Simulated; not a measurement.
# H4I6O2Cs2, r2SCAN: a self-consistent calculation at fixed positions

Program: an electronic-structure code (development build), plane waves with its own PAW datasets. The cell is a known structure type with other elements put in, at an estimated volume. It was generated, and needn't be a real material.

## Input

Lengths are in Å, energies in eV and positions fractional. Keys for the starting density, mixing and convergence are left out.

```yaml
crystal:
  lattice:
    - [4.688989, 0.0, 0.0]
    - [0.0, 10.177202, 0.0]
    - [0.320429, 0.0, 8.758148]
  atoms:
    - { symbol: H, position: [0.3846, 0.7924, 0.3711] }
    - { symbol: H, position: [0.8846, 0.2076, 0.8711] }
    - { symbol: H, position: [0.378, 0.6502, 0.3373] }
    - { symbol: H, position: [0.878, 0.3498, 0.8373] }
    - { symbol: I, position: [0.3887, 0.0316, 0.0] }
    - { symbol: I, position: [0.8887, 0.9684, 0.5] }
    - { symbol: O, position: [0.3961, 0.7334, 0.2915] }
    - { symbol: O, position: [0.8961, 0.2666, 0.7915] }
    - { symbol: I, position: [0.9272, 0.454, 0.4054] }
    - { symbol: I, position: [0.4272, 0.546, 0.9054] }
    - { symbol: Cs, position: [0.9055, 0.7635, 0.1218] }
    - { symbol: Cs, position: [0.4055, 0.2365, 0.6218] }
    - { symbol: I, position: [0.1639, 0.2438, 0.2021] }
    - { symbol: I, position: [0.6639, 0.7562, 0.7021] }
kpoints:
  mp_grid: { grid: [4, 2, 2], shift: [0.5, 0.0, 0.0] }
magnetization:
  spin_polarized: false
scf:
  occupations: { method: methfessel_paxton, width: 0.0183 }
  lower_state_search: "off"
hamiltonian:
  pseudopotentials: { kind: paw }
  xc: r2scan
basis:
  ecutwfc: 500
```

## Result

- Free energy: -57748.6292 eV per cell, -4124.9021 eV per atom (its zero depends on the PAW datasets)
- Energy extrapolated to zero smearing: -57748.6292 eV per cell
- Valence electrons: 136
- k-points at the start of the run: 8
- Spin: not polarised

Electrons near each atom are the smooth valence density's integral over a sphere (radii in Å: H 0.66, I 1.40, O 0.95, Cs 1.40). The spheres may overlap, only waves up to 11 Å⁻¹ are summed, and the values aren't ionic charges.

| Atom | Electrons |
|---|---|
| H 1 | 1.18 |
| H 2 | 1.18 |
| H 3 | 1.12 |
| H 4 | 1.12 |
| I 5 | 15.07 |
| I 6 | 15.07 |
| O 7 | 6.10 |
| O 8 | 6.10 |
| I 9 | 15.06 |
| I 10 | 15.06 |
| Cs 11 | 6.72 |
| Cs 12 | 6.72 |
| I 13 | 14.97 |
| I 14 | 14.97 |

Long-wave Fourier components of the smooth valence density, as its integral over the cell times exp(-iG·r), in electrons:

| h k l | d, Å | Re | Im |
|---|---|---|---|
| 0 1 0 | 10.177 | 1.50 | 0.00 |
| 0 1 1 | 6.638 | -10.6 | -2.44 |
| 0 1 -1 | 6.638 | 10.6 | -2.44 |
| 0 2 0 | 5.089 | -2.78 | 0.00 |
| 0 2 1 | 4.400 | 4.55 | -20.5 |
| 0 2 -1 | 4.400 | -4.55 | -20.5 |
| 0 0 2 | 4.379 | 4.82 | 6.95 |
| 1 1 0 | 4.256 | -19.4 | -17.5 |
| 1 -1 0 | 4.256 | 19.4 | 17.5 |
| 1 0 1 | 4.196 | -43.4 | -46.7 |
| 1 0 -1 | 4.070 | -7.18 | -4.29 |
| 0 1 2 | 4.022 | 16.0 | -24.3 |
| 0 1 -2 | 4.022 | 16.0 | 24.3 |
| 1 1 1 | 3.879 | -5.95 | 2.67 |

This state isn't known to be the ground state.
